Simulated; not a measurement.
# NaHg4As3, r2SCAN: a self-consistent calculation at fixed positions

Program: an electronic-structure code (development build), plane waves with its own PAW datasets. The cell is a known structure type with other elements put in, at an estimated volume. It was generated, and needn't be a real material.

## Input

Lengths are in Å, energies in eV and positions fractional. Keys for the starting density, mixing and convergence are left out.

```yaml
crystal:
  lattice:
    - [2.26466, 3.9225, 0.0]
    - [-2.26466, 3.9225, 0.0]
    - [0.0, -2.615, 11.415319]
  atoms:
    - { symbol: Na, position: [0.5, 0.5, 0.5] }
    - { symbol: Hg, position: [0.09568, 0.09568, 0.28704] }
    - { symbol: Hg, position: [0.90432, 0.90432, 0.71296] }
    - { symbol: Hg, position: [0.29908, 0.29908, 0.89724] }
    - { symbol: Hg, position: [0.70092, 0.70092, 0.10276] }
    - { symbol: As, position: [0.22053, 0.22053, 0.66159] }
    - { symbol: As, position: [0.77947, 0.77947, 0.33841] }
    - { symbol: As, position: [0.0, 0.0, 0.0] }
kpoints:
  mp_grid: { grid: [5, 5, 2], shift: [0.5, 0.5, 0.5] }
magnetization:
  spin_polarized: false
scf:
  occupations: { method: fermi_dirac }
  lower_state_search: "off"
hamiltonian:
  pseudopotentials: { kind: paw }
  xc: r2scan
basis:
  ecutwfc: 500
```

## Result

- Free energy: -71393.7306 eV per cell, -8924.2163 eV per atom (its zero depends on the PAW datasets)
- Energy extrapolated to zero smearing: -71393.7093 eV per cell
- Valence electrons: 134
- k-points at the start of the run: 15
- Spin: not polarised

Electrons near each atom are the smooth valence density's integral over a sphere (radii in Å: Na 1.40, Hg 1.40, As 1.40). The spheres may overlap, only waves up to 11 Å⁻¹ are summed, and the values aren't ionic charges.

| Atom | Electrons |
|---|---|
| Na 1 | 8.20 |
| Hg 2 | 18.60 |
| Hg 3 | 18.60 |
| Hg 4 | 18.55 |
| Hg 5 | 18.55 |
| As 6 | 14.04 |
| As 7 | 14.04 |
| As 8 | 13.91 |

Long-wave Fourier components of the smooth valence density, as its integral over the cell times exp(-iG·r), in electrons:

| h k l | d, Å | Re | Im |
|---|---|---|---|
| 0 0 1 | 11.415 | 12.4 | 0.00 |
| 0 0 2 | 5.708 | -11.9 | 0.00 |
| 0 1 0 | 3.897 | 24.2 | 0.00 |
| 1 0 0 | 3.897 | 24.2 | 0.00 |
| 1 1 -1 | 3.897 | 24.2 | 0.00 |
| 0 1 -1 | 3.824 | -16.3 | 0.00 |
| 1 0 -1 | 3.824 | -16.3 | 0.00 |
| 1 1 0 | 3.824 | -16.2 | 0.00 |
| 0 0 3 | 3.805 | 35.6 | 0.00 |
| 0 1 1 | 3.566 | 23.0 | 0.00 |
| 1 0 1 | 3.566 | 23.0 | 0.00 |
| 1 1 -2 | 3.566 | 23.0 | 0.00 |
| 0 1 -2 | 3.404 | -33.4 | 0.00 |
| 1 0 -2 | 3.404 | -33.4 | 0.00 |

This state isn't known to be the ground state.
